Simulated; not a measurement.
# Pd2Rh4, PBEsol +U with spin-orbit coupling: a self-consistent calculation at fixed positions

Program: an electronic-structure code (development build), plane waves with its own PAW datasets. The cell is a known structure type with other elements put in, at an estimated volume. It was generated, and needn't be a real material.

## Input

Lengths are in Å, energies in eV and positions fractional. Keys for the starting density, mixing and convergence are left out.

```yaml
crystal:
  lattice:
    - [5.244501, 0.0, 0.0]
    - [0.0, 5.244501, 0.0]
    - [0.0, 0.0, 3.677006]
  atoms:
    - { symbol: Pd, position: [0.0, 0.0, 0.0], spin: 1, spin_axis: [0.0, 0.0, 1.0] }
    - { symbol: Pd, position: [0.5, 0.5, 0.5], spin: -1, spin_axis: [0.0, 0.0, 1.0] }
    - { symbol: Rh, position: [0.3077, 0.3077, 0.0], spin: 1, spin_axis: [0.0, 0.0, 1.0] }
    - { symbol: Rh, position: [0.1923, 0.8077, 0.5], spin: -1, spin_axis: [0.0, 0.0, 1.0] }
    - { symbol: Rh, position: [0.6923, 0.6923, 0.0], spin: 1, spin_axis: [0.0, 0.0, 1.0] }
    - { symbol: Rh, position: [0.8077, 0.1923, 0.5], spin: -1, spin_axis: [0.0, 0.0, 1.0] }
kpoints:
  mp_grid: { grid: [4, 4, 5], shift: [0.5, 0.5, 0.0] }
magnetization:
  noncollinear: true
  spin_orbit: true
scf:
  occupations: { method: fermi_dirac }
hamiltonian:
  pseudopotentials: { kind: paw_fr }
  xc: pbesol
  hubbard:
    projectors: all-electron-ortho-atomic
    sites:
      - { species: Pd, l: d, u: 2.77, j: 0.7 }
      - { species: Rh, l: d, u: 2.48, j: 0.57 }
basis:
  ecutwfc: 420
```

## Result

- Free energy: -39161.6540 eV per cell, -6526.9423 eV per atom (its zero depends on the PAW datasets)
- Energy extrapolated to zero smearing: -39161.5538 eV per cell
- Valence electrons: 104
- k-points at the start of the run: 80 (the crystal's symmetry wasn't imposed)
- Spin: spinor wavefunctions
- Total spin moment of the cell: about (0.0, 0.0, 0.0) μB

Electrons near each atom are the smooth valence density's integral over a sphere (radii in Å: Pd 1.40, Rh 1.40). The spheres may overlap, only waves up to 11 Å⁻¹ are summed, and the values aren't ionic charges. The spin moments are the program's own, under a smooth weight round each atom that overlaps its neighbours', so an atom can show some of a neighbour's spin and they needn't add up to the total.

| Atom | Electrons | Spin moment (x, y, z), μB |
|---|---|---|
| Pd 1 | 18.35 | 0.00, 0.00, 0.00 |
| Pd 2 | 18.35 | 0.00, 0.00, 0.00 |
| Rh 3 | 16.45 | -0.21, 0.21, 0.00 |
| Rh 4 | 16.45 | 0.21, 0.21, 0.00 |
| Rh 5 | 16.45 | 0.21, -0.21, 0.00 |
| Rh 6 | 16.45 | -0.21, -0.21, 0.00 |

Eigenvalues of the Hubbard occupation matrices (spin and orbital together):

- Pd 1 4d: 0.83 0.83 0.83 0.83 0.94 0.94 0.95 0.95 0.98 0.98
- Pd 2 4d: 0.83 0.83 0.83 0.83 0.94 0.94 0.95 0.95 0.98 0.98
- Rh 3 4d: 0.41 0.73 0.80 0.80 0.84 0.94 0.94 0.95 0.96 0.96
- Rh 4 4d: 0.41 0.73 0.80 0.80 0.84 0.94 0.94 0.95 0.96 0.96
- Rh 5 4d: 0.41 0.73 0.80 0.80 0.84 0.94 0.94 0.95 0.96 0.96
- Rh 6 4d: 0.41 0.73 0.80 0.80 0.84 0.94 0.94 0.95 0.96 0.96

Long-wave Fourier components of the smooth valence density, as its integral over the cell times exp(-iG·r), in electrons:

| h k l | d, Å | Re | Im |
|---|---|---|---|
| 1 1 0 | 3.708 | 32.9 | 0.00 |
| 1 -1 0 | 3.708 | 32.9 | 0.00 |
| 0 1 1 | 3.011 | 8.06 | 0.00 |
| 0 1 -1 | 3.011 | 8.06 | 0.00 |
| 1 0 1 | 3.011 | 8.06 | 0.00 |
| 1 0 -1 | 3.011 | 8.06 | 0.00 |
| 0 2 0 | 2.622 | -7.62 | 0.00 |
| 2 0 0 | 2.622 | -7.62 | 0.00 |
| 1 1 1 | 2.611 | -32.8 | 0.00 |
| 1 1 -1 | 2.611 | -32.8 | 0.00 |
| 1 -1 1 | 2.611 | 32.8 | 0.00 |
| 1 -1 -1 | 2.611 | 32.8 | 0.00 |
| 1 2 0 | 2.345 | 20.7 | 0.00 |
| 1 -2 0 | 2.345 | -20.7 | 0.00 |

This state isn't known to be the ground state.
